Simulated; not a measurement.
# Cu4Ga4O8, PBE +U: a self-consistent calculation at fixed positions

Program: an electronic-structure code (development build), plane waves with its own PAW datasets. The cell matches entry 4342352 of the Crystallography Open Database, at 1.048 times its volume per atom.

## Input

Lengths are in Å, energies in eV and positions fractional. Keys for the starting density, mixing and convergence are left out.

```yaml
crystal:
  lattice:
    - [5.54533039, 0.0, 0.0]
    - [0.0, 6.71338575, 0.0]
    - [0.0, 0.0, 5.35655694]
  atoms:
    - { symbol: Cu, position: [0.4414, 0.1285, 0.5046] }
    - { symbol: Cu, position: [0.5586, 0.8715, 0.0046] }
    - { symbol: Cu, position: [0.0586, 0.6285, 0.0046] }
    - { symbol: Cu, position: [0.9414, 0.3715, 0.5046] }
    - { symbol: Ga, position: [0.0782, 0.1233, 0.0] }
    - { symbol: Ga, position: [0.9218, 0.8767, 0.5] }
    - { symbol: Ga, position: [0.4218, 0.6233, 0.5] }
    - { symbol: Ga, position: [0.5782, 0.3767, 0.0] }
    - { symbol: O, position: [0.4071, 0.1408, 0.9094] }
    - { symbol: O, position: [0.5929, 0.8592, 0.4094] }
    - { symbol: O, position: [0.0929, 0.6408, 0.4094] }
    - { symbol: O, position: [0.9071, 0.3592, 0.9094] }
    - { symbol: O, position: [0.4418, 0.6002, 0.8488] }
    - { symbol: O, position: [0.5582, 0.3998, 0.3488] }
    - { symbol: O, position: [0.0582, 0.1002, 0.3488] }
    - { symbol: O, position: [0.9418, 0.8998, 0.8488] }
kpoints:
  mp_grid: { grid: [3, 3, 4], shift: [0.0, 0.5, 0.0] }
magnetization:
  spin_polarized: false
scf:
  occupations: { method: fermi_dirac }
hamiltonian:
  pseudopotentials: { kind: paw }
  xc: pbe
  hubbard:
    projectors: all-electron-ortho-atomic
    sites: [{ species: Cu, l: d, u_eff: 2.26 }]
basis:
  ecutwfc: 420
```

## Result

- Free energy: -46170.1028 eV per cell, -2885.6314 eV per atom (its zero depends on the PAW datasets)
- Energy extrapolated to zero smearing: -46170.0748 eV per cell
- Valence electrons: 176
- k-points at the start of the run: 12
- Spin: not polarised

Electrons near each atom are the smooth valence density's integral over a sphere (radii in Å: Cu 1.40, Ga 1.40, O 0.95). The spheres may overlap, only waves up to 11 Å⁻¹ are summed, and the values aren't ionic charges.

| Atom | Electrons |
|---|---|
| Cu 1 | 18.46 |
| Cu 2 | 18.46 |
| Cu 3 | 18.46 |
| Cu 4 | 18.46 |
| Ga 5 | 12.97 |
| Ga 6 | 12.97 |
| Ga 7 | 12.97 |
| Ga 8 | 12.97 |
| O 9 | 5.70 |
| O 10 | 5.70 |
| O 11 | 5.70 |
| O 12 | 5.70 |
| O 13 | 5.70 |
| O 14 | 5.70 |
| O 15 | 5.70 |
| O 16 | 5.70 |

Eigenvalues of the Hubbard occupation matrices (for one spin):

- Cu 1 3d: 0.97 0.98 0.99 0.99 1.00
- Cu 2 3d: 0.97 0.98 0.99 0.99 1.00
- Cu 3 3d: 0.97 0.98 0.99 0.99 1.00
- Cu 4 3d: 0.97 0.98 0.99 0.99 1.00

Long-wave Fourier components of the smooth valence density, as the integral over the cell of the density times exp(-iG·r), in electrons:

| h k l | d, Å | Re | Im |
|---|---|---|---|
| 1 1 0 | 4.275 | -11.5 | 0.00 |
| 1 -1 0 | 4.275 | -11.5 | 0.00 |
| 0 1 1 | 4.187 | 0.06 | 12.0 |
| 0 1 -1 | 4.187 | -0.06 | 12.0 |
| 0 2 0 | 3.357 | 0.23 | 0.00 |
| 1 1 1 | 3.341 | -0.52 | 0.03 |
| 1 1 -1 | 3.341 | 0.52 | 0.03 |
| 1 -1 1 | 3.341 | -0.52 | 0.03 |
| 1 -1 -1 | 3.341 | 0.52 | 0.03 |
| 1 2 0 | 2.872 | -52.5 | 0.00 |
| 1 -2 0 | 2.872 | 52.5 | 0.00 |
| 2 0 0 | 2.773 | 80.2 | 0.00 |
| 0 0 2 | 2.678 | 90.7 | 27.5 |
| 2 1 0 | 2.563 | 12.3 | 0.00 |

This state isn't known to be the ground state.
